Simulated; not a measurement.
# SmBe2, a composed functional: a self-consistent calculation at fixed positions

Program: an electronic-structure code (development build), plane waves with its own PAW datasets. The cell is a known structure type with other elements put in, at an estimated volume. It was generated, and needn't be a real material.

## Input

Lengths are in Å, energies in eV and positions fractional. Keys for the starting density, mixing and convergence are left out.

```yaml
crystal:
  lattice:
    - [0.0, 2.779875, 2.779875]
    - [2.779875, 0.0, 2.779875]
    - [2.779875, 2.779875, 0.0]
  atoms:
    - { symbol: Sm, position: [0.0, 0.0, 0.0] }
    - { symbol: Be, position: [0.25, 0.25, 0.25] }
    - { symbol: Be, position: [0.75, 0.75, 0.75] }
kpoints:
  mp_grid: { grid: [6, 6, 6], shift: [0.0, 0.0, 0.0] }
magnetization:
  spin_polarized: false
scf:
  occupations: { method: fermi_dirac, width: 0.0447 }
  lower_state_search: "off"
hamiltonian:
  pseudopotentials: { kind: paw }
  xc: { exchange: { b88: 0.65, rpw86: 0.35 }, correlation: lyp }
basis:
  ecutwfc: 420
```

## Result

- Free energy: -8454.9255 eV per cell, -2818.3085 eV per atom (its zero depends on the PAW datasets)
- Energy extrapolated to zero smearing: -8454.9065 eV per cell
- Valence electrons: 20
- k-points at the start of the run: 16
- Spin: not polarised

Electrons near each atom are the smooth valence density's integral over a sphere (radii in Å: Sm 1.40, Be 1.31). The spheres may overlap, only waves up to 11 Å⁻¹ are summed, and the values aren't ionic charges.

| Atom | Electrons |
|---|---|
| Sm 1 | 14.30 |
| Be 2 | 2.20 |
| Be 3 | 2.20 |

Long-wave Fourier components of the smooth valence density, as its integral over the cell times exp(-iG·r), in electrons:

| h k l | d, Å | Re | Im |
|---|---|---|---|
| 0 0 1 | 3.210 | 9.19 | 0.00 |
| 0 1 0 | 3.210 | 9.19 | 0.00 |
| 1 0 0 | 3.210 | 9.19 | 0.00 |
| 1 1 1 | 3.210 | 9.19 | 0.00 |
| 0 1 1 | 2.780 | 7.01 | 0.00 |
| 1 0 1 | 2.780 | 7.01 | 0.00 |
| 1 1 0 | 2.780 | 7.01 | 0.00 |
| 1 2 1 | 1.966 | 4.89 | 0.00 |
| 2 1 1 | 1.966 | 4.89 | 0.00 |
| 0 1 -1 | 1.966 | 4.89 | 0.00 |
| 1 0 -1 | 1.966 | 4.89 | 0.00 |
| 1 1 2 | 1.966 | 4.89 | 0.00 |
| 1 -1 0 | 1.966 | 4.89 | 0.00 |
| 0 1 2 | 1.676 | 3.38 | 0.00 |

This state isn't known to be the ground state.
